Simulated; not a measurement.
# Ca4OGa2, r2SCAN: a self-consistent calculation at fixed positions

Program: an electronic-structure code (development build), plane waves with its own PAW datasets. The cell is a known structure type with other elements put in, then strained and with its atoms displaced. It was generated, and needn't be a real material.

## Input

Lengths are in Å, energies in eV and positions fractional. Keys for the starting density, mixing and convergence are left out.

```yaml
crystal:
  lattice:
    - [-0.165743, 4.581859, 0.02606]
    - [4.556037, -0.165743, -0.065004]
    - [2.308713, 2.162529, -7.837327]
  atoms:
    - { symbol: Ca, position: [0.49408, 0.002261, 0.00966] }
    - { symbol: Ca, position: [0.981949, 0.482652, 0.994821] }
    - { symbol: Ca, position: [0.338449, 0.325682, 0.331599] }
    - { symbol: Ca, position: [0.691266, 0.660857, 0.660242] }
    - { symbol: O, position: [0.509911, 0.475847, 0.996162] }
    - { symbol: Ga, position: [0.165882, 0.144914, 0.71542] }
    - { symbol: Ga, position: [0.854634, 0.868771, 0.281217] }
kpoints:
  mp_grid: { grid: [4, 4, 3], shift: [0.0, 0.0, 0.0] }
magnetization:
  spin_polarized: false
scf:
  occupations: { method: gaussian, width: 0.0171 }
  lower_state_search: "off"
hamiltonian:
  pseudopotentials: { kind: paw }
  xc: r2scan
basis:
  ecutwfc: 500
```

## Result

- Free energy: -15440.3542 eV per cell, -2205.7649 eV per atom (its zero depends on the PAW datasets)
- Energy extrapolated to zero smearing: -15440.3539 eV per cell
- Valence electrons: 72
- k-points at the start of the run: 26
- Spin: not polarised

Electrons near each atom are the smooth valence density's integral over a sphere (radii in Å: Ca 1.40, O 0.95, Ga 1.40). The spheres may overlap, only waves up to 11 Å⁻¹ are summed, and the values aren't ionic charges.

| Atom | Electrons |
|---|---|
| Ca 1 | 8.71 |
| Ca 2 | 8.67 |
| Ca 3 | 8.40 |
| Ca 4 | 8.39 |
| O 5 | 5.73 |
| Ga 6 | 11.94 |
| Ga 7 | 11.97 |

Long-wave Fourier components of the smooth valence density, as its integral over the cell times exp(-iG·r), in electrons:

| h k l | d, Å | Re | Im |
|---|---|---|---|
| 0 0 1 | 7.815 | 9.47 | -0.39 |
| 1 0 0 | 4.401 | 0.32 | 0.73 |
| 0 1 1 | 4.398 | 1.03 | -3.45 |
| 1 0 1 | 4.377 | 1.93 | 1.15 |
| 0 1 0 | 4.332 | 1.66 | -2.61 |
| 0 0 2 | 3.908 | -6.73 | -0.86 |
| 0 1 2 | 3.474 | -10.1 | -1.38 |
| 1 0 -1 | 3.454 | -10.7 | 0.25 |
| 1 0 2 | 3.420 | -9.13 | 1.90 |
| 0 1 -1 | 3.378 | -9.62 | 0.30 |
| 1 -1 0 | 3.347 | 23.6 | -3.43 |
| 1 1 1 | 3.113 | 22.9 | -2.78 |
| 1 -1 -1 | 3.108 | -18.9 | -0.39 |
| 1 -1 1 | 3.046 | -13.6 | -0.46 |

This state isn't known to be the ground state.
